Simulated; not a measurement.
# O6F2K5C2, a composed functional: a self-consistent calculation at fixed positions

Program: an electronic-structure code (development build), plane waves with its own PAW datasets. The cell is a crystal's, with a point defect. It was generated, and needn't be a real material.

## Input

Lengths are in Å, energies in eV and positions fractional. Keys for the starting density, mixing and convergence are left out.

```yaml
crystal:
  lattice:
    - [3.637211, 2.13575, 5.420692]
    - [-3.625769, 2.194735, 5.389808]
    - [0.056804, -4.200635, 5.354359]
  atoms:
    - { symbol: O, position: [0.920254, 0.749035, 0.573877] }
    - { symbol: O, position: [0.563046, 0.945072, 0.740234] }
    - { symbol: O, position: [0.767342, 0.576834, 0.932611] }
    - { symbol: O, position: [0.055343, 0.248697, 0.441943] }
    - { symbol: O, position: [0.42505, 0.072444, 0.242708] }
    - { symbol: O, position: [0.250579, 0.436332, 0.068186] }
    - { symbol: F, position: [0.007499, 0.989966, 0.999746] }
    - { symbol: F, position: [0.501114, 0.491157, 0.497081] }
    - { symbol: K, position: [0.319781, 0.760545, 0.17085] }
    - { symbol: K, position: [0.181142, 0.300466, 0.764535] }
    - { symbol: K, position: [0.735162, 0.196456, 0.307258] }
    - { symbol: K, position: [0.66955, 0.246995, 0.823318] }
    - { symbol: K, position: [0.261351, 0.806511, 0.67887] }
    - { symbol: C, position: [0.753191, 0.74299, 0.758286] }
    - { symbol: C, position: [0.248572, 0.241518, 0.266827] }
kpoints:
  mp_grid: { grid: [3, 3, 3], shift: [0.0, 0.0, 0.5] }
magnetization:
  spin_polarized: false
scf:
  occupations: { method: cold, width: 0.1595 }
  lower_state_search: "off"
hamiltonian:
  pseudopotentials: { kind: paw }
  xc: { exchange: pbe, correlation: pbe }
basis:
  ecutwfc: 420
```

## Result

- Free energy: -13218.6167 eV per cell, -881.2411 eV per atom (its zero depends on the PAW datasets)
- Energy extrapolated to zero smearing: -13218.6001 eV per cell
- Valence electrons: 103
- k-points at the start of the run: 14
- Spin: not polarised

Electrons near each atom are the smooth valence density's integral over a sphere (radii in Å: O 0.95, F 0.96, K 1.40, C 1.06). The spheres may overlap, only waves up to 11 Å⁻¹ are summed, and the values aren't ionic charges.

| Atom | Electrons |
|---|---|
| O 1 | 5.88 |
| O 2 | 5.72 |
| O 3 | 5.93 |
| O 4 | 5.79 |
| O 5 | 5.93 |
| O 6 | 5.66 |
| F 7 | 6.70 |
| F 8 | 6.71 |
| K 9 | 7.89 |
| K 10 | 7.90 |
| K 11 | 7.89 |
| K 12 | 7.89 |
| K 13 | 7.89 |
| C 14 | 5.64 |
| C 15 | 5.37 |

Long-wave Fourier components of the smooth valence density, as its integral over the cell times exp(-iG·r), in electrons:

| h k l | d, Å | Re | Im |
|---|---|---|---|
| 0 1 0 | 5.913 | 3.54 | -7.13 |
| 0 0 1 | 5.890 | 1.40 | 7.58 |
| 1 0 0 | 5.871 | -4.12 | -6.80 |
| 1 1 1 | 5.388 | -0.86 | -7.39 |
| 1 1 0 | 5.040 | 4.53 | -0.15 |
| 1 0 1 | 4.993 | -6.18 | 2.06 |
| 0 1 1 | 4.914 | -7.18 | -1.44 |
| 0 1 -1 | 3.690 | 10.8 | 2.52 |
| 1 0 -1 | 3.638 | 10.3 | -3.74 |
| 1 -1 0 | 3.631 | 0.23 | 1.44 |
| 2 1 1 | 3.420 | 30.6 | -3.17 |
| 1 2 1 | 3.410 | 29.6 | 2.25 |
| 1 1 2 | 3.387 | 18.3 | -1.25 |
| 1 1 -1 | 3.132 | 0.01 | 6.93 |

This state isn't known to be the ground state.
